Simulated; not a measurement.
# SeCl, a composed functional: a self-consistent calculation at fixed positions

Program: an electronic-structure code (development build), plane waves with its own PAW datasets. The cell is a known structure type with other elements put in, at an estimated volume. It was generated, and needn't be a real material.

## Input

Lengths are in Å, energies in eV and positions fractional. Keys for the starting density, mixing and convergence are left out.

```yaml
crystal:
  lattice:
    - [0.0, 3.054986, 3.054986]
    - [3.054986, 0.0, 3.054986]
    - [3.054986, 3.054986, 0.0]
  atoms:
    - { symbol: Se, position: [0.0, 0.0, 0.0] }
    - { symbol: Cl, position: [0.5, 0.5, 0.5] }
kpoints:
  mp_grid: { grid: [5, 5, 5], shift: [0.0, 0.0, 0.0] }
magnetization:
  spin_polarized: false
scf:
  occupations: { method: fermi_dirac }
  lower_state_search: "off"
hamiltonian:
  pseudopotentials: { kind: paw }
  xc:
    exchange: { pbe: { weight: 1.0, kappa: 1.13, mu: 0.112 } }
    correlation: { pbe: { weight: 1.0, beta: 0.0782 } }
basis:
  ecutwfc: 420
```

## Result

- Free energy: -6462.4502 eV per cell, -3231.2251 eV per atom (its zero depends on the PAW datasets)
- Energy extrapolated to zero smearing: -6462.4071 eV per cell
- Valence electrons: 23
- k-points at the start of the run: 10
- Spin: not polarised

Electrons near each atom are the smooth valence density's integral over a sphere (radii in Å: Se 1.40, Cl 1.28). The spheres may overlap, only waves up to 11 Å⁻¹ are summed, and the values aren't ionic charges.

| Atom | Electrons |
|---|---|
| Se 1 | 14.39 |
| Cl 2 | 5.91 |

Long-wave Fourier components of the smooth valence density, as the integral over the cell of the density times exp(-iG·r), in electrons:

| h k l | d, Å | Re | Im |
|---|---|---|---|
| 0 0 1 | 3.528 | 7.64 | 0.00 |
| 0 1 0 | 3.528 | 7.64 | 0.00 |
| 1 0 0 | 3.528 | 7.64 | 0.00 |
| 1 1 1 | 3.528 | 7.64 | 0.00 |
| 0 1 1 | 3.055 | 14.3 | 0.00 |
| 1 0 1 | 3.055 | 14.3 | 0.00 |
| 1 1 0 | 3.055 | 14.3 | 0.00 |
| 0 1 -1 | 2.160 | 10.1 | 0.00 |
| 1 0 -1 | 2.160 | 10.1 | 0.00 |
| 1 1 2 | 2.160 | 10.1 | 0.00 |
| 1 2 1 | 2.160 | 10.1 | 0.00 |
| 1 -1 0 | 2.160 | 10.1 | 0.00 |
| 2 1 1 | 2.160 | 10.1 | 0.00 |
| 1 1 -1 | 1.842 | 6.20 | 0.00 |

This state isn't known to be the ground state.
